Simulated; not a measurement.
# LaTe, a composed functional: a self-consistent calculation at fixed positions

Program: an electronic-structure code (development build), plane waves with its own PAW datasets. The cell is a known structure type with other elements put in, then strained and with its atoms displaced. It was generated, and needn't be a real material.

## Input

Lengths are in Å, energies in eV and positions fractional. Keys for the starting density, mixing and convergence are left out.

```yaml
crystal:
  lattice:
    - [0.009351, 3.365984, 3.302043]
    - [3.380738, -0.018492, 3.329885]
    - [3.315223, 3.328311, 0.047023]
  atoms:
    - { symbol: La, position: [0.85783, 0.05744, 0.039078] }
    - { symbol: Te, position: [0.543583, 0.399078, 0.510862] }
kpoints:
  mp_grid: { grid: [5, 5, 5], shift: [0.5, 0.5, 0.0] }
magnetization:
  spin_polarized: false
scf:
  occupations: { method: fermi_dirac, width: 0.0119 }
  lower_state_search: "off"
hamiltonian:
  pseudopotentials: { kind: paw }
  xc: { exchange: { pbe: 0.3, rpw86: 0.7 }, correlation: lda }
basis:
  ecutwfc: 420
```

## Result

- Free energy: -13431.9717 eV per cell, -6715.9858 eV per atom (its zero depends on the PAW datasets)
- Energy extrapolated to zero smearing: -13431.9708 eV per cell
- Valence electrons: 27
- k-points at the start of the run: 63
- Spin: not polarised

Electrons near each atom are the smooth valence density's integral over a sphere (radii in Å: La 1.40, Te 1.40). The spheres may overlap, only waves up to 11 Å⁻¹ are summed, and the values aren't ionic charges.

| Atom | Electrons |
|---|---|
| La 1 | 8.34 |
| Te 2 | 14.40 |

Long-wave Fourier components of the smooth valence density, as its integral over the cell times exp(-iG·r), in electrons:

| h k l | d, Å | Re | Im |
|---|---|---|---|
| 0 1 0 | 3.888 | -3.86 | -8.92 |
| 1 1 1 | 3.861 | -5.51 | -1.69 |
| 1 0 0 | 3.845 | -7.43 | 7.59 |
| 0 0 1 | 3.788 | -5.89 | -0.60 |
| 1 0 1 | 3.356 | 13.6 | -0.58 |
| 0 1 1 | 3.342 | 12.6 | 2.83 |
| 1 1 0 | 3.292 | 13.6 | 5.97 |
| 1 -1 0 | 2.388 | 5.38 | -3.48 |
| 1 2 1 | 2.372 | 6.91 | 5.73 |
| 2 1 1 | 2.357 | 8.31 | 2.40 |
| 1 1 2 | 2.349 | 9.42 | 1.71 |
| 0 1 -1 | 2.343 | 7.98 | 4.45 |
| 1 0 -1 | 2.319 | 8.03 | 0.65 |
| 0 2 1 | 2.034 | -1.25 | -6.94 |

This state isn't known to be the ground state.
